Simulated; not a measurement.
# Cu4RhGe2S7, r2SCAN: a self-consistent calculation at fixed positions

Program: an electronic-structure code (development build), plane waves with its own PAW datasets. The cell is a slab in vacuum. It was generated, and needn't be a real material.

## Input

Lengths are in Å, energies in eV and positions fractional. Keys for the starting density, mixing and convergence are left out.

```yaml
crystal:
  lattice:
    - [6.489698, 0.0, 0.0]
    - [0.885004, 8.288165, 0.0]
    - [0.0, 0.0, 16.525731]
  atoms:
    - { symbol: Cu, position: [0.248955, 0.071299, 0.021363] }
    - { symbol: Cu, position: [0.419576, 0.970506, 0.233305] }
    - { symbol: Cu, position: [0.185336, 0.382603, 0.194312] }
    - { symbol: Cu, position: [0.490377, 0.649802, 0.068428] }
    - { symbol: Rh, position: [0.641889, 0.537825, 0.285505] }
    - { symbol: Ge, position: [0.712967, 0.233433, 0.110466] }
    - { symbol: Ge, position: [0.958788, 0.806732, 0.159374] }
    - { symbol: S, position: [0.929662, 0.006351, 0.05997] }
    - { symbol: S, position: [0.869669, 0.309848, 0.22881] }
    - { symbol: S, position: [0.632305, 0.744903, 0.187398] }
    - { symbol: S, position: [0.395786, 0.168718, 0.142244] }
    - { symbol: S, position: [0.105658, 0.891163, 0.270215] }
    - { symbol: S, position: [0.696118, 0.417144, 0.019061] }
    - { symbol: S, position: [0.149653, 0.594161, 0.100748] }
kpoints:
  mp_grid: { grid: [3, 2, 1], shift: [0.0, 0.0, 0.0] }
magnetization:
  spin_polarized: false
scf:
  occupations: { method: fermi_dirac }
  lower_state_search: "off"
hamiltonian:
  pseudopotentials: { kind: paw }
  xc: r2scan
basis:
  ecutwfc: 500
```

## Result

- Free energy: -47884.5017 eV per cell, -3420.3215 eV per atom (its zero depends on the PAW datasets)
- Energy extrapolated to zero smearing: -47884.3778 eV per cell
- Valence electrons: 163
- k-points at the start of the run: 4
- Spin: not polarised

Electrons near each atom are the smooth valence density's integral over a sphere (radii in Å: Cu 1.40, Rh 1.40, Ge 1.40, S 1.32). The spheres may overlap, only waves up to 11 Å⁻¹ are summed, and the values aren't ionic charges.

| Atom | Electrons |
|---|---|
| Cu 1 | 18.22 |
| Cu 2 | 18.57 |
| Cu 3 | 18.50 |
| Cu 4 | 18.36 |
| Rh 5 | 15.93 |
| Ge 6 | 13.24 |
| Ge 7 | 13.21 |
| S 8 | 5.35 |
| S 9 | 5.29 |
| S 10 | 5.42 |
| S 11 | 5.47 |
| S 12 | 5.30 |
| S 13 | 5.34 |
| S 14 | 5.32 |

Long-wave Fourier components of the smooth valence density, as its integral over the cell times exp(-iG·r), in electrons:

| h k l | d, Å | Re | Im |
|---|---|---|---|
| 0 0 1 | 16.526 | 80.3 | -111 |
| 0 1 0 | 8.288 | 1.33 | 0.14 |
| 0 0 2 | 8.263 | -24.4 | -71.3 |
| 0 1 1 | 7.409 | 11.4 | -0.43 |
| 0 1 -1 | 7.409 | 4.14 | -9.30 |
| 1 0 0 | 6.453 | -20.1 | -12.3 |
| 1 0 1 | 6.011 | -12.0 | 0.01 |
| 1 0 -1 | 6.011 | -3.38 | -25.1 |
| 0 1 2 | 5.852 | 6.64 | -7.47 |
| 0 1 -2 | 5.852 | 10.8 | -3.18 |
| 0 0 3 | 5.509 | -12.3 | -1.00 |
| 1 1 0 | 5.376 | 0.31 | -31.8 |
| 1 1 1 | 5.112 | -7.48 | -4.09 |
| 1 1 -1 | 5.112 | 21.3 | -19.9 |

This state isn't known to be the ground state.
